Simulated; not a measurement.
# NiAlF5, r2SCAN: a self-consistent calculation at fixed positions

Program: an electronic-structure code (development build), plane waves with its own PAW datasets. The cell is a known structure type with other elements put in, then strained and with its atoms displaced. It was generated, and needn't be a real material.

## Input

Lengths are in Å, energies in eV and positions fractional. Keys for the starting density, mixing and convergence are left out.

```yaml
crystal:
  lattice:
    - [-0.006143, 0.003977, 3.564912]
    - [3.692049, -3.121287, 1.772575]
    - [3.668987, 3.086309, -1.785403]
  atoms:
    - { symbol: Ni, position: [0.011514, 0.9951, 0.046136] }
    - { symbol: Al, position: [0.043383, 0.507936, 0.49301] }
    - { symbol: F, position: [0.989624, 0.78789, 0.722616] }
    - { symbol: F, position: [0.078765, 0.227109, 0.281858] }
    - { symbol: F, position: [0.53566, 0.50417, 0.545664] }
    - { symbol: F, position: [0.666817, 0.815893, 0.158022] }
    - { symbol: F, position: [0.285754, 0.166398, 0.789288] }
kpoints:
  mp_grid: { grid: [6, 4, 4], shift: [0.5, 0.5, 0.0] }
magnetization:
  spin_polarized: false
scf:
  occupations: { method: fermi_dirac, width: 0.0412 }
  lower_state_search: "off"
hamiltonian:
  pseudopotentials: { kind: paw }
  xc: r2scan
basis:
  ecutwfc: 500
```

## Result

- Free energy: -10438.3671 eV per cell, -1491.1953 eV per atom (its zero depends on the PAW datasets)
- Energy extrapolated to zero smearing: -10438.3548 eV per cell
- Valence electrons: 56
- k-points at the start of the run: 48
- Spin: not polarised

Electrons near each atom are the smooth valence density's integral over a sphere (radii in Å: Ni 1.38, Al 1.40, F 0.96). The spheres may overlap, only waves up to 11 Å⁻¹ are summed, and the values aren't ionic charges.

| Atom | Electrons |
|---|---|
| Ni 1 | 17.85 |
| Al 2 | 3.83 |
| F 3 | 6.76 |
| F 4 | 6.85 |
| F 5 | 6.85 |
| F 6 | 6.75 |
| F 7 | 6.73 |

Long-wave Fourier components of the smooth valence density, as its integral over the cell times exp(-iG·r), in electrons:

| h k l | d, Å | Re | Im |
|---|---|---|---|
| 0 1 0 | 4.769 | 16.2 | 0.90 |
| 0 0 1 | 4.725 | 10.2 | -1.67 |
| 0 1 1 | 3.680 | 20.1 | -2.24 |
| 1 0 -1 | 3.213 | 8.44 | 3.48 |
| 1 1 0 | 3.204 | 6.84 | -3.83 |
| 0 1 -1 | 3.106 | 22.0 | 6.12 |
| 1 0 0 | 3.095 | 14.9 | -2.81 |
| 1 1 -1 | 3.089 | 13.3 | 0.09 |
| 0 2 0 | 2.385 | 2.31 | 0.69 |
| 1 -1 -1 | 2.378 | -5.84 | 3.40 |
| 1 2 0 | 2.368 | -6.37 | 2.71 |
| 1 0 -2 | 2.364 | -7.21 | 6.66 |
| 0 0 2 | 2.363 | -0.86 | -10.9 |
| 1 1 1 | 2.360 | -4.19 | -0.14 |

This state isn't known to be the ground state.
